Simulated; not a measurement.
# As3H12, r2SCAN: a self-consistent calculation at fixed positions

Program: an electronic-structure code (development build), plane waves with its own PAW datasets. The cell is a crystal's, with a point defect. It was generated, and needn't be a real material.

## Input

Lengths are in Å, energies in eV and positions fractional. Keys for the starting density, mixing and convergence are left out.

```yaml
crystal:
  lattice:
    - [6.178833, -0.00382, -0.020806]
    - [-0.00382, 6.16662, 0.004828]
    - [-0.020806, 0.004828, 6.202074]
  atoms:
    - { symbol: As, position: [0.254763, 0.251358, 0.246386] }
    - { symbol: As, position: [0.250472, 0.747408, 0.749602] }
    - { symbol: As, position: [0.75208, 0.752006, 0.248963] }
    - { symbol: H, position: [0.186043, 0.499278, 0.997662] }
    - { symbol: H, position: [0.002088, 0.682108, 0.500168] }
    - { symbol: H, position: [0.819249, 0.501144, 0.000705] }
    - { symbol: H, position: [0.002084, 0.316692, 0.502031] }
    - { symbol: H, position: [0.000814, 0.17713, 0.503549] }
    - { symbol: H, position: [0.498623, 0.998792, 0.683747] }
    - { symbol: H, position: [0.999218, 0.816322, 0.499538] }
    - { symbol: H, position: [0.503403, 0.000698, 0.316539] }
    - { symbol: H, position: [0.316113, 0.503309, 4.4e-05] }
    - { symbol: H, position: [0.497099, 0.999898, 0.18441] }
    - { symbol: H, position: [0.683971, 0.502086, 0.997577] }
    - { symbol: H, position: [0.498578, 0.995627, 0.816912] }
kpoints:
  mp_grid: { grid: [3, 3, 3], shift: [0.0, 0.0, 0.5] }
magnetization:
  spin_polarized: false
scf:
  occupations: { method: fermi_dirac }
  lower_state_search: "off"
hamiltonian:
  pseudopotentials: { kind: paw }
  xc: r2scan
basis:
  ecutwfc: 500
```

## Result

- Free energy: -14772.3396 eV per cell, -984.8226 eV per atom (its zero depends on the PAW datasets)
- Energy extrapolated to zero smearing: -14772.2004 eV per cell
- Valence electrons: 57
- k-points at the start of the run: 14
- Spin: not polarised

Electrons near each atom are the smooth valence density's integral over a sphere (radii in Å: As 1.40, H 0.66). The spheres may overlap, only waves up to 11 Å⁻¹ are summed, and the values aren't ionic charges.

| Atom | Electrons |
|---|---|
| As 1 | 13.61 |
| As 2 | 13.62 |
| As 3 | 13.61 |
| H 4 | 0.72 |
| H 5 | 0.70 |
| H 6 | 0.71 |
| H 7 | 0.69 |
| H 8 | 0.69 |
| H 9 | 0.71 |
| H 10 | 0.70 |
| H 11 | 0.70 |
| H 12 | 0.72 |
| H 13 | 0.70 |
| H 14 | 0.70 |
| H 15 | 0.71 |

Long-wave Fourier components of the smooth valence density, as its integral over the cell times exp(-iG·r), in electrons:

| h k l | d, Å | Re | Im |
|---|---|---|---|
| 0 0 1 | 6.202 | 0.36 | -13.3 |
| 1 0 0 | 6.179 | -0.26 | -13.4 |
| 0 1 0 | 6.167 | -0.14 | 13.4 |
| 1 0 -1 | 4.392 | -15.0 | -0.29 |
| 0 1 1 | 4.376 | -14.9 | -0.38 |
| 0 1 -1 | 4.370 | 9.19 | 0.06 |
| 1 -1 0 | 4.367 | 9.24 | 0.00 |
| 1 0 1 | 4.363 | 9.23 | 0.03 |
| 1 1 0 | 4.362 | -14.9 | 0.83 |
| 1 -1 -1 | 3.581 | 0.82 | 33.1 |
| 1 1 -1 | 3.574 | -0.99 | -33.1 |
| 1 1 1 | 3.562 | 0.25 | 33.0 |
| 1 -1 1 | 3.561 | -0.17 | -33.2 |
| 0 0 2 | 3.101 | -27.3 | -0.65 |

This state isn't known to be the ground state.
